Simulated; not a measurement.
# Ir4, PBE: a self-consistent calculation at fixed positions

Program: an electronic-structure code (development build), plane waves with its own PAW datasets. The cell is strained, with displaced atoms. It was generated, and needn't be a real material.

## Input

Lengths are in Å, energies in eV and positions fractional. Keys for the starting density, mixing and convergence are left out.

```yaml
crystal:
  lattice:
    - [-1.966965, 3.883185, 1.992677]
    - [1.934176, -1.898757, 3.866896]
    - [1.953074, 1.931249, 0.006796]
  atoms:
    - { symbol: Ir, position: [0.011438, 0.998854, 0.010767] }
    - { symbol: Ir, position: [0.994259, 0.499871, 0.494804] }
    - { symbol: Ir, position: [0.496467, 0.742738, 0.762393] }
    - { symbol: Ir, position: [0.50738, 0.255544, 0.224832] }
kpoints:
  mp_grid: { grid: [4, 4, 7], shift: [0.0, 0.0, 0.5] }
magnetization:
  spin_polarized: false
scf:
  occupations: { method: fermi_dirac }
  lower_state_search: "off"
hamiltonian:
  pseudopotentials: { kind: paw }
  xc: pbe
basis:
  ecutwfc: 420
```

## Result

- Free energy: -47741.1165 eV per cell, -11935.2791 eV per atom (its zero depends on the PAW datasets)
- Energy extrapolated to zero smearing: -47741.0401 eV per cell
- Valence electrons: 68
- k-points at the start of the run: 58
- Spin: not polarised

Electrons near each atom are the smooth valence density's integral over a sphere (radii in Å: Ir 1.40). The spheres may overlap, only waves up to 11 Å⁻¹ are summed, and the values aren't ionic charges.

| Atom | Electrons |
|---|---|
| Ir 1 | 16.08 |
| Ir 2 | 16.12 |
| Ir 3 | 16.10 |
| Ir 4 | 16.12 |

Long-wave Fourier components of the smooth valence density, as its integral over the cell times exp(-iG·r), in electrons:

| h k l | d, Å | Re | Im |
|---|---|---|---|
| 0 1 0 | 4.659 | -1.07 | 0.08 |
| 1 0 0 | 4.535 | -0.03 | -0.15 |
| 1 -1 0 | 3.552 | 0.11 | -1.31 |
| 1 1 0 | 3.014 | 1.48 | -1.03 |
| 0 0 1 | 2.633 | 2.01 | -0.78 |
| 1 0 1 | 2.624 | -1.50 | -1.82 |
| 0 1 1 | 2.350 | 0.04 | -0.87 |
| 0 2 0 | 2.329 | 0.05 | -0.04 |
| 1 -1 1 | 2.325 | 0.02 | -0.90 |
| 2 0 0 | 2.268 | 27.7 | -0.83 |
| 1 1 1 | 2.250 | 27.4 | 0.03 |
| 0 1 -1 | 2.239 | 27.1 | -0.18 |
| 1 -2 0 | 2.225 | 27.0 | -0.66 |
| 2 -1 0 | 2.184 | 0.31 | -1.49 |

This state isn't known to be the ground state.
